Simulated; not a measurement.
# Tb4Sn2S10, PBE: a self-consistent calculation at fixed positions

Program: an electronic-structure code (development build), plane waves with its own PAW datasets. The cell is a slab in vacuum. It was generated, and needn't be a real material.

## Input

Lengths are in Å, energies in eV and positions fractional. Keys for the starting density, mixing and convergence are left out.

```yaml
crystal:
  lattice:
    - [11.184733, 0.0, 0.0]
    - [-0.03429, -8.487956, 0.0]
    - [0.0, 0.0, 15.413494]
  atoms:
    - { symbol: Tb, position: [0.183659, 0.472304, 0.00579] }
    - { symbol: Tb, position: [0.831681, 0.490261, 0.034646] }
    - { symbol: Tb, position: [0.348512, 0.824099, 0.139666] }
    - { symbol: Tb, position: [0.664028, 0.921203, 0.157267] }
    - { symbol: Sn, position: [0.001141, 0.994887, 0.018103] }
    - { symbol: Sn, position: [0.525224, 0.392108, 0.13824] }
    - { symbol: S, position: [0.098396, 0.767971, 0.080051] }
    - { symbol: S, position: [0.918285, 0.047769, 0.170993] }
    - { symbol: S, position: [0.39063, 0.184053, 0.180679] }
    - { symbol: S, position: [0.584032, 0.618441, 0.05816] }
    - { symbol: S, position: [0.192708, 0.088796, 0.033614] }
    - { symbol: S, position: [0.807525, 0.611554, 0.202257] }
    - { symbol: S, position: [0.306404, 0.511289, 0.177695] }
    - { symbol: S, position: [0.715954, 0.264823, 0.09655] }
    - { symbol: S, position: [0.976262, 0.353368, 0.158693] }
    - { symbol: S, position: [0.504374, 0.993926, 0.027701] }
kpoints:
  mp_grid: { grid: [2, 2, 1], shift: [0.5, 0.0, 0.0] }
magnetization:
  spin_polarized: false
scf:
  occupations: { method: fermi_dirac }
  lower_state_search: "off"
hamiltonian:
  pseudopotentials: { kind: paw }
  xc: pbe
basis:
  ecutwfc: 420
```

## Result

- Free energy: -60829.5650 eV per cell, -3801.8478 eV per atom (its zero depends on the PAW datasets)
- Energy extrapolated to zero smearing: -60827.7790 eV per cell
- Valence electrons: 164
- k-points at the start of the run: 2
- Spin: not polarised

Electrons near each atom are the smooth valence density's integral over a sphere (radii in Å: Tb 1.40, Sn 1.40, S 1.32). The spheres may overlap, only waves up to 11 Å⁻¹ are summed, and the values aren't ionic charges.

| Atom | Electrons |
|---|---|
| Tb 1 | 16.73 |
| Tb 2 | 16.90 |
| Tb 3 | 16.74 |
| Tb 4 | 16.72 |
| Sn 5 | 12.37 |
| Sn 6 | 12.25 |
| S 7 | 5.27 |
| S 8 | 5.08 |
| S 9 | 5.13 |
| S 10 | 5.27 |
| S 11 | 5.28 |
| S 12 | 5.05 |
| S 13 | 5.19 |
| S 14 | 5.33 |
| S 15 | 4.96 |
| S 16 | 5.11 |

Long-wave Fourier components of the smooth valence density, as the integral over the cell of the density times exp(-iG·r), in electrons:

| h k l | d, Å | Re | Im |
|---|---|---|---|
| 0 0 1 | 15.414 | 120 | -83.2 |
| 1 0 0 | 11.185 | -2.25 | 2.00 |
| 1 0 1 | 9.053 | 14.1 | 14.9 |
| 1 0 -1 | 9.053 | -0.81 | -18.6 |
| 0 1 0 | 8.488 | -7.54 | 5.99 |
| 0 0 2 | 7.707 | 35.5 | -94.5 |
| 0 1 1 | 7.435 | -2.72 | -0.21 |
| 0 1 -1 | 7.435 | -16.0 | 5.81 |
| 1 -1 0 | 6.775 | -8.76 | 6.20 |
| 1 1 0 | 6.748 | -0.78 | -5.59 |
| 1 0 2 | 6.346 | 33.2 | 10.5 |
| 1 0 -2 | 6.346 | 17.7 | -26.9 |
| 1 -1 1 | 6.202 | -2.89 | 8.02 |
| 1 -1 -1 | 6.202 | -12.1 | -3.37 |

This state isn't known to be the ground state. Spin polarisation was switched off, and a magnetic state may lie much lower.
